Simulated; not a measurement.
# Na2O2Hg, r2SCAN: a self-consistent calculation at fixed positions

Program: an electronic-structure code (development build), plane waves with its own PAW datasets. The cell matches entry 1537419 of the Crystallography Open Database, at 1.012 times its volume per atom.

## Input

Lengths are in Å, energies in eV and positions fractional. Keys for the starting density, mixing and convergence are left out.

```yaml
crystal:
  lattice:
    - [0.0, 3.427086, 0.0]
    - [3.427086, 0.0, 0.0]
    - [1.713543, 1.713543, -6.677446]
  atoms:
    - { symbol: Na, position: [0.325, 0.325, 0.35] }
    - { symbol: Na, position: [0.675, 0.675, 0.65] }
    - { symbol: O, position: [0.148, 0.148, 0.704] }
    - { symbol: O, position: [0.852, 0.852, 0.296] }
    - { symbol: Hg, position: [0.0, 0.0, 0.0] }
kpoints:
  mp_grid: { grid: [5, 5, 3], shift: [0.0, 0.0, 0.0] }
magnetization:
  spin_polarized: false
scf:
  occupations: { method: fermi_dirac }
  lower_state_search: "off"
hamiltonian:
  pseudopotentials: { kind: paw }
  xc: r2scan
basis:
  ecutwfc: 500
```

## Result

- Free energy: -17943.0418 eV per cell, -3588.6084 eV per atom (its zero depends on the PAW datasets)
- Energy extrapolated to zero smearing: -17943.0418 eV per cell
- Valence electrons: 50
- k-points at the start of the run: 24
- Spin: not polarised

Electrons near each atom are the smooth valence density's integral over a sphere (radii in Å: Na 1.40, O 0.95, Hg 1.40). The spheres may overlap, only waves up to 11 Å⁻¹ are summed, and the values aren't ionic charges.

| Atom | Electrons |
|---|---|
| Na 1 | 8.37 |
| Na 2 | 8.37 |
| O 3 | 5.64 |
| O 4 | 5.64 |
| Hg 5 | 18.88 |

Long-wave Fourier components of the smooth valence density, as its integral over the cell times exp(-iG·r), in electrons:

| h k l | d, Å | Re | Im |
|---|---|---|---|
| 0 0 1 | 6.677 | 4.81 | 0.00 |
| 0 0 2 | 3.339 | 0.93 | 0.00 |
| 0 1 0 | 3.320 | 12.9 | 0.00 |
| 0 1 1 | 3.320 | 12.9 | 0.00 |
| 1 0 0 | 3.320 | 12.9 | 0.00 |
| 1 0 1 | 3.320 | 12.9 | 0.00 |
| 0 1 2 | 2.716 | 16.1 | 0.00 |
| 0 1 -1 | 2.716 | 16.1 | 0.00 |
| 1 0 2 | 2.716 | 16.1 | 0.00 |
| 1 0 -1 | 2.716 | 16.1 | 0.00 |
| 1 1 1 | 2.423 | 29.6 | 0.00 |
| 1 -1 0 | 2.423 | 29.6 | 0.00 |
| 1 1 0 | 2.278 | 0.45 | 0.00 |
| 1 1 2 | 2.278 | 0.45 | 0.00 |

This state isn't known to be the ground state.
